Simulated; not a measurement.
# LuH2, PBE: a self-consistent calculation at fixed positions

Program: an electronic-structure code (development build), plane waves with its own PAW datasets. The cell matches entry 9009021 of the Crystallography Open Database, at 1.044 times its volume per atom.

## Input

Lengths are in Å, energies in eV and positions fractional. Keys for the starting density, mixing and convergence are left out.

```yaml
crystal:
  lattice:
    - [0.0, 2.553231, 2.553231]
    - [2.553231, 0.0, 2.553231]
    - [2.553231, 2.553231, 0.0]
  atoms:
    - { symbol: Lu, position: [0.0, 0.0, 0.0] }
    - { symbol: H, position: [0.25, 0.25, 0.25] }
    - { symbol: H, position: [0.75, 0.75, 0.75] }
kpoints:
  mp_grid: { grid: [6, 6, 6], shift: [0.0, 0.0, 0.0] }
magnetization:
  spin_polarized: false
scf:
  occupations: { method: gaussian, width: 0.1017 }
  lower_state_search: "off"
hamiltonian:
  pseudopotentials: { kind: paw }
  xc: pbe
basis:
  ecutwfc: 420
```

## Result

- Free energy: -14766.1193 eV per cell, -4922.0398 eV per atom (its zero depends on the PAW datasets)
- Energy extrapolated to zero smearing: -14766.1176 eV per cell
- Valence electrons: 27
- k-points at the start of the run: 16
- Spin: not polarised

Electrons near each atom are the smooth valence density's integral over a sphere (radii in Å: Lu 1.40, H 0.66). The spheres may overlap, only waves up to 11 Å⁻¹ are summed, and the values aren't ionic charges.

| Atom | Electrons |
|---|---|
| Lu 1 | 22.88 |
| H 2 | 0.69 |
| H 3 | 0.69 |

Long-wave Fourier components of the smooth valence density, as its integral over the cell times exp(-iG·r), in electrons:

| h k l | d, Å | Re | Im |
|---|---|---|---|
| 0 0 1 | 2.948 | 17.0 | 0.00 |
| 0 1 0 | 2.948 | 17.0 | 0.00 |
| 1 0 0 | 2.948 | 17.0 | 0.00 |
| 1 1 1 | 2.948 | 17.0 | 0.00 |
| 0 1 1 | 2.553 | 14.2 | 0.00 |
| 1 0 1 | 2.553 | 14.2 | 0.00 |
| 1 1 0 | 2.553 | 14.2 | 0.00 |
| 0 1 -1 | 1.805 | 12.0 | 0.00 |
| 1 0 -1 | 1.805 | 12.0 | 0.00 |
| 1 1 2 | 1.805 | 12.0 | 0.00 |
| 1 -1 0 | 1.805 | 12.0 | 0.00 |
| 1 2 1 | 1.805 | 12.0 | 0.00 |
| 2 1 1 | 1.805 | 12.0 | 0.00 |
| 0 1 2 | 1.540 | 8.94 | 0.00 |

This state isn't known to be the ground state.
